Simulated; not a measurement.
# Ni3Al3Tb3, PBE: a self-consistent calculation at fixed positions

Program: an electronic-structure code (development build), plane waves with its own PAW datasets. The cell is disordered. It was generated, and needn't be a real material.

## Input

Lengths are in Å, energies in eV and positions fractional. Keys for the starting density, mixing and convergence are left out.

```yaml
crystal:
  lattice:
    - [5.807593, -0.117834, 1.231174]
    - [0.364162, 5.598434, -0.940677]
    - [-0.70886, -0.280832, 5.440781]
  atoms:
    - { symbol: Ni, position: [0.173655, 0.611298, 0.290412] }
    - { symbol: Al, position: [0.585152, 0.079791, 0.127799] }
    - { symbol: Al, position: [0.752221, 0.982292, 0.588808] }
    - { symbol: Al, position: [0.919096, 0.880702, 0.165813] }
    - { symbol: Ni, position: [0.250957, 0.162586, 0.949617] }
    - { symbol: Ni, position: [0.734509, 0.555061, 0.444469] }
    - { symbol: Tb, position: [0.374356, 0.666086, 0.822895] }
    - { symbol: Tb, position: [0.840752, 0.411751, 0.923287] }
    - { symbol: Tb, position: [0.201326, 0.181059, 0.461071] }
kpoints:
  mp_grid: { grid: [3, 3, 4], shift: [0.5, 0.0, 0.0] }
magnetization:
  spin_polarized: false
scf:
  occupations: { method: fermi_dirac }
  lower_state_search: "off"
hamiltonian:
  pseudopotentials: { kind: paw }
  xc: pbe
basis:
  ecutwfc: 420
```

## Result

- Free energy: -48946.3488 eV per cell, -5438.4832 eV per atom (its zero depends on the PAW datasets)
- Energy extrapolated to zero smearing: -48945.1321 eV per cell
- Valence electrons: 120
- k-points at the start of the run: 19
- Spin: not polarised

Electrons near each atom are the smooth valence density's integral over a sphere (radii in Å: Ni 1.38, Al 1.40, Tb 1.40). The spheres may overlap, only waves up to 11 Å⁻¹ are summed, and the values aren't ionic charges.

| Atom | Electrons |
|---|---|
| Ni 1 | 17.45 |
| Al 2 | 2.31 |
| Al 3 | 2.16 |
| Al 4 | 2.44 |
| Ni 5 | 17.60 |
| Ni 6 | 17.44 |
| Tb 7 | 16.94 |
| Tb 8 | 17.06 |
| Tb 9 | 17.05 |

Long-wave Fourier components of the smooth valence density, as its integral over the cell times exp(-iG·r), in electrons:

| h k l | d, Å | Re | Im |
|---|---|---|---|
| 1 0 0 | 5.917 | 8.31 | -24.2 |
| 0 1 0 | 5.544 | -29.4 | -6.41 |
| 0 0 1 | 5.337 | 2.39 | -0.66 |
| 0 1 -1 | 4.364 | -0.42 | -13.0 |
| 1 0 1 | 4.140 | -5.17 | -19.8 |
| 1 1 0 | 4.102 | -11.0 | -31.6 |
| 1 -1 0 | 3.991 | 3.20 | -9.33 |
| 1 0 -1 | 3.807 | 0.31 | 5.69 |
| 1 -1 1 | 3.594 | -22.3 | 8.14 |
| 0 1 1 | 3.476 | 10.3 | -3.65 |
| 1 1 -1 | 3.435 | -13.6 | -9.29 |
| 1 1 1 | 3.096 | 22.1 | 5.54 |
| 2 0 0 | 2.958 | -48.8 | 1.90 |
| 1 -1 -1 | 2.907 | -7.85 | 1.46 |

This state isn't known to be the ground state.
